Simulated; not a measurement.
# Eu, a composed functional: a self-consistent calculation at fixed positions

Program: an electronic-structure code (development build), plane waves with its own PAW datasets. The cell matches entry 9008534 of the Crystallography Open Database, at 1.045 times its volume per atom.

## Input

Lengths are in Å, energies in eV and positions fractional. Keys for the starting density, mixing and convergence are left out.

```yaml
crystal:
  lattice:
    - [-2.308895, 2.308895, 2.308895]
    - [2.308895, -2.308895, 2.308895]
    - [2.308895, 2.308895, -2.308895]
  atoms:
    - { symbol: Eu, position: [0.0, 0.0, 0.0] }
kpoints:
  mp_grid: { grid: [6, 6, 6], shift: [0.0, 0.0, 0.0] }
magnetization:
  spin_polarized: false
scf:
  occupations: { method: fermi_dirac }
  lower_state_search: "off"
hamiltonian:
  pseudopotentials: { kind: paw }
  xc: { exchange: { rpw86: 0.81, pbe: 0.19 }, correlation: lda }
basis:
  ecutwfc: 420
```

## Result

- Free energy: -8883.0133 eV per cell, -8883.0133 eV per atom (its zero depends on the PAW datasets)
- Energy extrapolated to zero smearing: -8882.5479 eV per cell
- Valence electrons: 17
- k-points at the start of the run: 16
- Spin: not polarised

Electrons near each atom are the smooth valence density's integral over a sphere (radii in Å: Eu 1.40). The spheres may overlap, only waves up to 11 Å⁻¹ are summed, and the values aren't ionic charges.

| Atom | Electrons |
|---|---|
| Eu 1 | 14.68 |

Long-wave Fourier components of the smooth valence density, as its integral over the cell times exp(-iG·r), in electrons:

| h k l | d, Å | Re | Im |
|---|---|---|---|
| 0 0 1 | 3.265 | 10.3 | 0.00 |
| 0 1 0 | 3.265 | 10.3 | 0.00 |
| 0 1 -1 | 3.265 | 10.3 | 0.00 |
| 1 0 0 | 3.265 | 10.3 | 0.00 |
| 1 0 -1 | 3.265 | 10.3 | 0.00 |
| 1 -1 0 | 3.265 | 10.3 | 0.00 |
| 1 1 -1 | 2.309 | 7.45 | 0.00 |
| 1 -1 1 | 2.309 | 7.45 | 0.00 |
| 1 -1 -1 | 2.309 | 7.45 | 0.00 |
| 0 1 1 | 1.885 | 5.42 | 0.00 |
| 0 1 -2 | 1.885 | 5.42 | 0.00 |
| 0 2 -1 | 1.885 | 5.42 | 0.00 |
| 1 0 1 | 1.885 | 5.42 | 0.00 |
| 1 0 -2 | 1.885 | 5.42 | 0.00 |

A later search on this cell and these settings reached a state 520 meV per atom lower, so the state above isn't the ground state.
